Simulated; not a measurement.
# B4Ca2, PBE: a self-consistent calculation at fixed positions

Program: an electronic-structure code (development build), plane waves with its own PAW datasets. The cell is a known structure type with other elements put in, then strained and with its atoms displaced. It was generated, and needn't be a real material.

## Input

Lengths are in Å, energies in eV and positions fractional. Keys for the starting density, mixing and convergence are left out.

```yaml
crystal:
  lattice:
    - [-0.004715, 3.49968, -0.009987]
    - [3.494941, -0.004715, -0.007642]
    - [1.757716, 1.763953, -5.766854]
  atoms:
    - { symbol: B, position: [0.399465, 0.414995, 0.171245] }
    - { symbol: B, position: [0.166214, 0.672793, 0.670561] }
    - { symbol: B, position: [0.354422, 0.836837, 0.336673] }
    - { symbol: B, position: [0.560533, 0.570606, 0.84205] }
    - { symbol: Ca, position: [0.016375, 0.985915, 0.004681] }
    - { symbol: Ca, position: [0.777656, 0.23677, 0.484984] }
kpoints:
  mp_grid: { grid: [5, 5, 3], shift: [0.5, 0.5, 0.0] }
magnetization:
  spin_polarized: false
scf:
  occupations: { method: fermi_dirac }
  lower_state_search: "off"
hamiltonian:
  pseudopotentials: { kind: paw }
  xc: pbe
basis:
  ecutwfc: 420
```

## Result

- Free energy: -4256.2355 eV per cell, -709.3726 eV per atom (its zero depends on the PAW datasets)
- Energy extrapolated to zero smearing: -4256.1909 eV per cell
- Valence electrons: 32
- k-points at the start of the run: 38
- Spin: not polarised

Electrons near each atom are the smooth valence density's integral over a sphere (radii in Å: B 1.15, Ca 1.40). The spheres may overlap, only waves up to 11 Å⁻¹ are summed, and the values aren't ionic charges.

| Atom | Electrons |
|---|---|
| B 1 | 2.85 |
| B 2 | 2.77 |
| B 3 | 2.83 |
| B 4 | 2.78 |
| Ca 5 | 8.88 |
| Ca 6 | 8.88 |

Long-wave Fourier components of the smooth valence density, as its integral over the cell times exp(-iG·r), in electrons:

| h k l | d, Å | Re | Im |
|---|---|---|---|
| 0 0 1 | 5.758 | 0.09 | -1.09 |
| 1 0 1 | 3.354 | 3.11 | -4.36 |
| 0 1 1 | 3.348 | 2.14 | 3.68 |
| 1 0 0 | 3.343 | 4.24 | 2.38 |
| 0 1 0 | 3.340 | 3.92 | -2.93 |
| 0 0 2 | 2.879 | 8.25 | 0.88 |
| 1 0 2 | 2.594 | 4.83 | 4.06 |
| 0 1 2 | 2.590 | 6.28 | -4.65 |
| 1 0 -1 | 2.579 | 3.59 | -5.31 |
| 0 1 -1 | 2.579 | 4.84 | 5.49 |
| 1 -1 0 | 2.476 | 0.07 | 0.54 |
| 1 1 1 | 2.470 | 0.00 | 0.29 |
| 1 -1 1 | 2.276 | 10.1 | -1.63 |
| 1 1 2 | 2.276 | 10.1 | 0.04 |

This state isn't known to be the ground state.
